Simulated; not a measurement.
# O6H2Y2, PBE: a self-consistent calculation at fixed positions

Program: an electronic-structure code (development build), plane waves with its own PAW datasets. The cell is a known structure type with other elements put in, at an estimated volume. It was generated, and needn't be a real material.

## Input

Lengths are in Å, energies in eV and positions fractional. Keys for the starting density, mixing and convergence are left out.

```yaml
crystal:
  lattice:
    - [4.924799, 0.0, 0.0]
    - [-2.4624, 4.265003, 0.0]
    - [-2.4624, 1.421668, 5.276765]
  atoms:
    - { symbol: O, position: [0.96038, 0.75, 0.75] }
    - { symbol: O, position: [0.25, 0.46038, 0.75] }
    - { symbol: O, position: [0.53962, 0.03962, 0.75] }
    - { symbol: O, position: [0.03962, 0.25, 0.25] }
    - { symbol: O, position: [0.75, 0.53962, 0.25] }
    - { symbol: O, position: [0.46038, 0.96038, 0.25] }
    - { symbol: H, position: [0.25, 0.75, 0.75] }
    - { symbol: H, position: [0.75, 0.25, 0.25] }
    - { symbol: "Y", position: [0.0, 0.0, 0.0] }
    - { symbol: "Y", position: [0.5, 0.5, 0.5] }
kpoints:
  mp_grid: { grid: [5, 5, 4], shift: [0.5, 0.5, 0.0] }
magnetization:
  spin_polarized: false
scf:
  occupations: { method: fermi_dirac }
  lower_state_search: "off"
hamiltonian:
  pseudopotentials: { kind: paw }
  xc: pbe
basis:
  ecutwfc: 420
```

## Result

- Free energy: -11131.8749 eV per cell, -1113.1875 eV per atom (its zero depends on the PAW datasets)
- Energy extrapolated to zero smearing: -11131.6386 eV per cell
- Valence electrons: 60
- k-points at the start of the run: 33
- Spin: not polarised

Electrons near each atom are the smooth valence density's integral over a sphere (radii in Å: O 0.95, H 0.66, Y 1.40). The spheres may overlap, only waves up to 11 Å⁻¹ are summed, and the values aren't ionic charges.

| Atom | Electrons |
|---|---|
| O 1 | 5.55 |
| O 2 | 5.55 |
| O 3 | 5.55 |
| O 4 | 5.55 |
| O 5 | 5.55 |
| O 6 | 5.55 |
| H 7 | 0.57 |
| H 8 | 0.57 |
| Y 9 | 9.21 |
| Y 10 | 9.21 |

Long-wave Fourier components of the smooth valence density, as its integral over the cell times exp(-iG·r), in electrons:

| h k l | d, Å | Re | Im |
|---|---|---|---|
| 1 0 -1 | 3.755 | 6.83 | 0.00 |
| 1 -1 0 | 3.755 | 6.83 | 0.00 |
| 0 1 1 | 3.755 | 6.83 | 0.00 |
| 1 0 1 | 2.901 | 15.5 | 0.00 |
| 1 -1 -2 | 2.901 | 15.5 | 0.00 |
| 0 1 -1 | 2.901 | 15.5 | 0.00 |
| 0 0 2 | 2.638 | -15.9 | 0.00 |
| 2 -1 -1 | 2.462 | -1.43 | 0.00 |
| 1 1 0 | 2.462 | -1.43 | 0.00 |
| 1 -2 -1 | 2.462 | -1.43 | 0.00 |
| 2 -1 -2 | 2.231 | -16.7 | 0.00 |
| 2 -1 0 | 2.231 | 16.7 | 0.00 |
| 1 1 1 | 2.231 | -16.7 | 0.00 |
| 1 1 -1 | 2.231 | 16.7 | 0.00 |

This state isn't known to be the ground state.
